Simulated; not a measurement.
# Sn2Na2N, PBE0: a self-consistent calculation at fixed positions

Program: an electronic-structure code (development build), plane waves with its own PAW datasets. The cell is a crystal's, with a point defect. It was generated, and needn't be a real material.

## Input

Lengths are in Å, energies in eV and positions fractional. Keys for the starting density, mixing and convergence are left out.

```yaml
crystal:
  lattice:
    - [1.627055, 2.812303, 0.003476]
    - [-1.623045, 2.809988, 0.016731]
    - [-0.043346, 0.038152, 10.526302]
  atoms:
    - { symbol: Sn, position: [0.964958, 0.016145, 0.989878] }
    - { symbol: Sn, position: [0.009292, 0.968079, 0.490011] }
    - { symbol: Na, position: [0.376713, 0.326565, 0.250287] }
    - { symbol: Na, position: [0.559992, 0.65402, 0.768185] }
    - { symbol: "N", position: [0.234696, 0.42457, 0.579961] }
kpoints:
  mp_grid: { grid: [4, 4, 1], shift: [0, 0, 0] }
magnetization:
  spin_polarized: false
scf:
  occupations: { method: fermi_dirac }
hamiltonian:
  pseudopotentials: { kind: paw }
  xc: pbe0
basis:
  ecutwfc: 420
```

## Result

The hybrid ran on the mesh above. Its free energy and density were then corrected to a 6×6×2 mesh, by adding the change that a PBE run showed between the two meshes.

- Free energy: -15411.0025 eV per cell, -3082.2005 eV per atom (its zero depends on the PAW datasets)
- Valence electrons: 51
- k-points at the start of the run: 10
- Spin: not polarised

Electrons near each atom are the smooth valence density's integral over a sphere (radii in Å: Sn 1.40, Na 1.40, N 1.02). The spheres may overlap, only waves up to 11 Å⁻¹ are summed, and the values aren't ionic charges.

| Atom | Electrons |
|---|---|
| Sn 1 | 12.24 |
| Sn 2 | 12.86 |
| Na 3 | 8.35 |
| Na 4 | 8.40 |
| N 5 | 5.05 |

Long-wave Fourier components of the smooth valence density, as its integral over the cell times exp(-iG·r), in electrons:

| h k l | d, Å | Re | Im |
|---|---|---|---|
| 0 0 1 | 10.526 | -3.27 | 2.31 |
| 0 0 2 | 5.263 | 9.38 | 0.93 |
| 0 0 3 | 3.509 | -2.52 | 4.15 |
| 1 0 0 | 2.816 | 4.99 | -4.23 |
| 0 1 0 | 2.812 | 5.63 | -1.27 |
| 1 1 0 | 2.811 | 13.1 | 4.73 |
| 0 1 1 | 2.724 | -7.77 | -2.42 |
| 1 0 -1 | 2.722 | 4.21 | 6.44 |
| 1 1 1 | 2.721 | 12.7 | -0.97 |
| 1 0 1 | 2.717 | -6.51 | 3.84 |
| 1 1 -1 | 2.711 | -9.26 | -5.59 |
| 0 1 -1 | 2.709 | 12.3 | 1.86 |
| 0 0 4 | 2.631 | 24.0 | -1.95 |
| 0 1 2 | 2.491 | 15.8 | 3.69 |

This state isn't known to be the ground state.
